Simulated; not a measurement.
# S4Cs2Fe2, r2SCAN: a self-consistent calculation at fixed positions

Program: an electronic-structure code (development build), plane waves with its own PAW datasets. The cell is disordered. It was generated, and needn't be a real material.

## Input

Lengths are in Å, energies in eV and positions fractional. Keys for the starting density, mixing and convergence are left out.

```yaml
crystal:
  lattice:
    - [7.193804, 0.729706, 1.050819]
    - [0.239928, 5.660325, 0.481988]
    - [0.684325, -0.368736, 5.866741]
  atoms:
    - { symbol: S, position: [0.288114, 0.903952, 0.395494] }
    - { symbol: S, position: [0.063931, 0.524118, 0.621057] }
    - { symbol: Cs, position: [0.444143, 0.38226, 0.160078] }
    - { symbol: Cs, position: [0.11084, 0.966623, 0.942178] }
    - { symbol: Fe, position: [0.882675, 0.511025, 0.153833] }
    - { symbol: Fe, position: [0.731046, 0.837328, 0.741343] }
    - { symbol: S, position: [0.63007, 0.864264, 0.347351] }
    - { symbol: S, position: [0.788674, 0.179147, 0.44359] }
kpoints:
  mp_grid: { grid: [3, 3, 3], shift: [0.5, 0.5, 0.5] }
magnetization:
  spin_polarized: false
scf:
  occupations: { method: fermi_dirac }
  lower_state_search: "off"
hamiltonian:
  pseudopotentials: { kind: paw }
  xc: r2scan
basis:
  ecutwfc: 500
```

## Result

- Free energy: -23960.6779 eV per cell, -2995.0847 eV per atom (its zero depends on the PAW datasets)
- Energy extrapolated to zero smearing: -23960.5208 eV per cell
- Valence electrons: 74
- k-points at the start of the run: 14
- Spin: not polarised

Electrons near each atom are the smooth valence density's integral over a sphere (radii in Å: S 1.32, Cs 1.40, Fe 1.40). The spheres may overlap, only waves up to 11 Å⁻¹ are summed, and the values aren't ionic charges.

| Atom | Electrons |
|---|---|
| S 1 | 5.16 |
| S 2 | 5.03 |
| Cs 3 | 6.71 |
| Cs 4 | 6.72 |
| Fe 5 | 15.00 |
| Fe 6 | 14.94 |
| S 7 | 5.15 |
| S 8 | 5.15 |

Long-wave Fourier components of the smooth valence density, as the integral over the cell of the density times exp(-iG·r), in electrons:

| h k l | d, Å | Re | Im |
|---|---|---|---|
| 1 0 0 | 6.993 | 9.40 | 19.4 |
| 0 0 1 | 5.729 | 1.91 | -5.86 |
| 0 1 0 | 5.618 | -0.98 | 12.9 |
| 1 0 1 | 5.098 | 2.00 | 0.74 |
| 1 1 0 | 4.744 | -17.8 | -1.64 |
| 1 -1 0 | 4.088 | -0.63 | -2.48 |
| 0 1 -1 | 4.036 | 3.29 | -16.2 |
| 0 1 1 | 3.988 | -19.2 | 13.4 |
| 1 1 1 | 3.978 | -11.4 | -8.98 |
| 1 0 -1 | 3.973 | 9.02 | -0.69 |
| 1 -1 1 | 3.601 | -8.26 | 2.36 |
| 2 0 0 | 3.496 | -11.0 | 5.56 |
| 1 1 -1 | 3.398 | 9.88 | 0.74 |
| 2 0 1 | 3.383 | 23.3 | -4.72 |

This state isn't known to be the ground state. Spin polarisation was switched off, and a magnetic state may lie much lower.
